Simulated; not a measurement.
# S4Li2Nd2, a composed functional: a self-consistent calculation at fixed positions

Program: an electronic-structure code (development build), plane waves with its own PAW datasets. The cell is a known structure type with other elements put in, at an estimated volume. It was generated, and needn't be a real material.

## Input

Lengths are in Å, energies in eV and positions fractional. Keys for the starting density, mixing and convergence are left out.

```yaml
crystal:
  lattice:
    - [1.779104, 3.081497, 0.0]
    - [-1.779104, 3.081497, 0.0]
    - [0.0, 0.0, 13.779908]
  atoms:
    - { symbol: S, position: [0.3333, 0.3334, 0.128] }
    - { symbol: S, position: [0.6666, 0.6667, 0.628] }
    - { symbol: S, position: [0.3333, 0.3334, 0.372] }
    - { symbol: S, position: [0.6667, 0.6667, 0.872] }
    - { symbol: Li, position: [0.0, 0.0, 0.0] }
    - { symbol: Li, position: [0.0, 0.0, 0.5] }
    - { symbol: Nd, position: [0.0, 0.0, 0.25] }
    - { symbol: Nd, position: [0.0, 0.0, 0.75] }
kpoints:
  mp_grid: { grid: [6, 6, 2], shift: [0.0, 0.0, 0.0] }
magnetization:
  spin_polarized: false
scf:
  occupations: { method: fermi_dirac }
  lower_state_search: standard
hamiltonian:
  pseudopotentials: { kind: paw }
  xc: { exchange: r2scan, correlation: pbe }
basis:
  ecutwfc: 500
```

## Result

- Free energy: -18730.9691 eV per cell, -2341.3711 eV per atom (its zero depends on the PAW datasets)
- Energy extrapolated to zero smearing: -18730.6626 eV per cell
- Valence electrons: 58
- k-points at the start of the run: 26
- Spin: not polarised

Electrons near each atom are the smooth valence density's integral over a sphere (radii in Å: S 1.32, Li 1.40, Nd 1.40). The spheres may overlap, only waves up to 11 Å⁻¹ are summed, and the values aren't ionic charges.

| Atom | Electrons |
|---|---|
| S 1 | 5.54 |
| S 2 | 5.54 |
| S 3 | 5.54 |
| S 4 | 5.54 |
| Li 5 | 2.54 |
| Li 6 | 2.54 |
| Nd 7 | 11.77 |
| Nd 8 | 11.77 |

Long-wave Fourier components of the smooth valence density, as the integral over the cell of the density times exp(-iG·r), in electrons:

| h k l | d, Å | Re | Im |
|---|---|---|---|
| 0 0 2 | 6.890 | -19.1 | 0.00 |
| 0 0 4 | 3.445 | 5.78 | 0.00 |
| 0 1 0 | 3.082 | 11.6 | 0.00 |
| 1 0 0 | 3.082 | 11.6 | 0.00 |
| 1 1 0 | 3.082 | 11.6 | 0.00 |
| 0 1 1 | 3.007 | -6.93 | 0.00 |
| 0 1 -1 | 3.007 | 6.93 | 0.00 |
| 1 0 1 | 3.007 | -6.93 | 0.00 |
| 1 0 -1 | 3.007 | 6.93 | 0.00 |
| 1 1 1 | 3.007 | 6.93 | 0.00 |
| 1 1 -1 | 3.007 | -6.93 | 0.00 |
| 0 1 2 | 2.813 | -8.33 | 0.00 |
| 0 1 -2 | 2.813 | -8.33 | 0.00 |
| 1 0 2 | 2.813 | -8.33 | 0.00 |

This state isn't known to be the ground state. Spin polarisation was switched off, and a magnetic state may lie much lower.
